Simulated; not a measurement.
# CH3F, PBE: a self-consistent calculation at fixed positions

Program: an electronic-structure code (development build), plane waves with its own PAW datasets. The system is an isolated atom, molecule or cluster in a periodic box.

## Input

Lengths are in Å, energies in eV and positions fractional. Keys for the starting density, mixing and convergence are left out.

```yaml
crystal:
  lattice:
    - [13.075411, 0.0, 0.0]
    - [0.0, 12.995474, 0.0]
    - [0.0, 0.0, 13.243422]
  atoms:
    - { symbol: C, position: [0.487167322, 0.517343898, 0.519552787] }
    - { symbol: H, position: [0.468321572, 0.43848736, 0.513084718] }
    - { symbol: F, position: [0.483140359, 0.56151264, 0.430277849] }
    - { symbol: H, position: [0.435806656, 0.554466343, 0.569722151] }
    - { symbol: H, position: [0.564193344, 0.524047965, 0.549282795] }
kpoints:
  mp_grid: { grid: [1, 1, 1], shift: [0.0, 0.0, 0.0] }
magnetization:
  spin_polarized: false
scf:
  occupations: { method: cold, width: 0.025 }
  lower_state_search: "off"
hamiltonian:
  pseudopotentials: { kind: paw }
  xc: pbe
basis:
  ecutwfc: 420
```

## Result

- Free energy: -1106.7672 eV per cell, -221.3534 eV per atom (its zero depends on the PAW datasets)
- Energy extrapolated to zero smearing: -1106.7672 eV per cell
- Valence electrons: 14
- k-points at the start of the run: 1
- Spin: not polarised

Electrons near each atom are the smooth valence density's integral over a sphere (radii in Å: C 1.06, H 0.66, F 0.96). The spheres may overlap, only waves up to 11 Å⁻¹ are summed, and the values aren't ionic charges.

| Atom | Electrons |
|---|---|
| C 1 | 5.16 |
| H 2 | 0.93 |
| F 3 | 6.90 |
| H 4 | 0.93 |
| H 5 | 0.90 |

Long-wave Fourier components of the smooth valence density, as its integral over the cell times exp(-iG·r), in electrons:

| h k l | d, Å | Re | Im |
|---|---|---|---|
| 0 0 1 | 13.243 | -12.9 | -1.77 |
| 1 0 0 | 13.075 | -13.5 | -1.24 |
| 0 1 0 | 12.995 | -13.0 | 3.18 |
| 1 0 1 | 9.305 | 12.2 | 2.92 |
| 1 0 -1 | 9.305 | 12.6 | -0.67 |
| 0 1 1 | 9.276 | 12.9 | -1.27 |
| 0 1 -1 | 9.276 | 11.1 | -4.41 |
| 1 1 0 | 9.217 | 12.9 | -1.95 |
| 1 -1 0 | 9.217 | 12.2 | 4.21 |
| 1 1 1 | 7.565 | -12.5 | 0.05 |
| 1 1 -1 | 7.565 | -11.1 | 3.40 |
| 1 -1 1 | 7.565 | -10.2 | -5.28 |
| 1 -1 -1 | 7.565 | -12.4 | -2.28 |
| 0 0 2 | 6.622 | 9.85 | 2.99 |

This state isn't known to be the ground state.
